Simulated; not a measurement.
# Ce2Co2AlC, a composed functional: a self-consistent calculation at fixed positions

Program: an electronic-structure code (development build), plane waves with its own PAW datasets. The cell is a known structure type with other elements put in, at an estimated volume. It was generated, and needn't be a real material.

## Input

Lengths are in Å, energies in eV and positions fractional. Keys for the starting density, mixing and convergence are left out.

```yaml
crystal:
  lattice:
    - [-2.083976, 3.086445, 4.463717]
    - [4.167953, 0.0, 0.0]
    - [2.083976, 3.086445, -4.463717]
  atoms:
    - { symbol: Ce, position: [0.19019, 0.69019, 0.80981] }
    - { symbol: Ce, position: [0.80981, 0.30981, 0.19019] }
    - { symbol: Co, position: [0.29263, 0.0, 0.29263] }
    - { symbol: Co, position: [0.70737, 0.0, 0.70737] }
    - { symbol: Al, position: [0.5, 0.5, 0.5] }
    - { symbol: C, position: [0.0, 0.0, 0.0] }
kpoints:
  mp_grid: { grid: [2, 3, 2], shift: [0, 0, 0] }
magnetization:
  spin_polarized: false
scf:
  occupations: { method: fermi_dirac }
hamiltonian:
  pseudopotentials: { kind: paw }
  xc:
    exchange: pbe
    correlation: pbe
    exx: { coeff: 0.234, omega: 0.125 }
basis:
  ecutwfc: 420
```

## Result

The hybrid ran on the mesh above. Its free energy and density were then corrected to a 4×5×4 mesh, by adding the change that a PBE run showed between the two meshes.

- Free energy: -24193.5318 eV per cell, -4032.2553 eV per atom (its zero depends on the PAW datasets)
- Valence electrons: 65
- k-points at the start of the run: 6
- Spin: not polarised

Electrons near each atom are the smooth valence density's integral over a sphere (radii in Å: Ce 1.40, Co 1.39, Al 1.40, C 1.06). The spheres may overlap, only waves up to 11 Å⁻¹ are summed, and the values aren't ionic charges.

| Atom | Electrons |
|---|---|
| Ce 1 | 9.19 |
| Ce 2 | 9.19 |
| Co 3 | 17.21 |
| Co 4 | 17.21 |
| Al 5 | 2.25 |
| C 6 | 3.89 |

Long-wave Fourier components of the smooth valence density, as its integral over the cell times exp(-iG·r), in electrons:

| h k l | d, Å | Re | Im |
|---|---|---|---|
| 0 0 1 | 5.077 | -0.47 | 0.00 |
| 1 0 0 | 5.077 | -0.47 | 0.00 |
| 1 0 -1 | 4.464 | 23.5 | 0.00 |
| 0 1 0 | 3.777 | 25.3 | 0.00 |
| 1 -1 -1 | 3.777 | 25.2 | 0.00 |
| 0 1 1 | 3.454 | -14.7 | 0.00 |
| 1 -1 0 | 3.454 | -14.7 | 0.00 |
| 1 0 1 | 3.086 | -9.73 | 0.00 |
| 0 1 -1 | 2.732 | 1.52 | 0.00 |
| 1 1 0 | 2.732 | 1.52 | 0.00 |
| 1 -1 -2 | 2.732 | 1.51 | 0.00 |
| 2 -1 -1 | 2.732 | 1.51 | 0.00 |
| 1 0 -2 | 2.681 | -11.0 | 0.00 |
| 2 0 -1 | 2.681 | -11.0 | 0.00 |

This state isn't known to be the ground state.
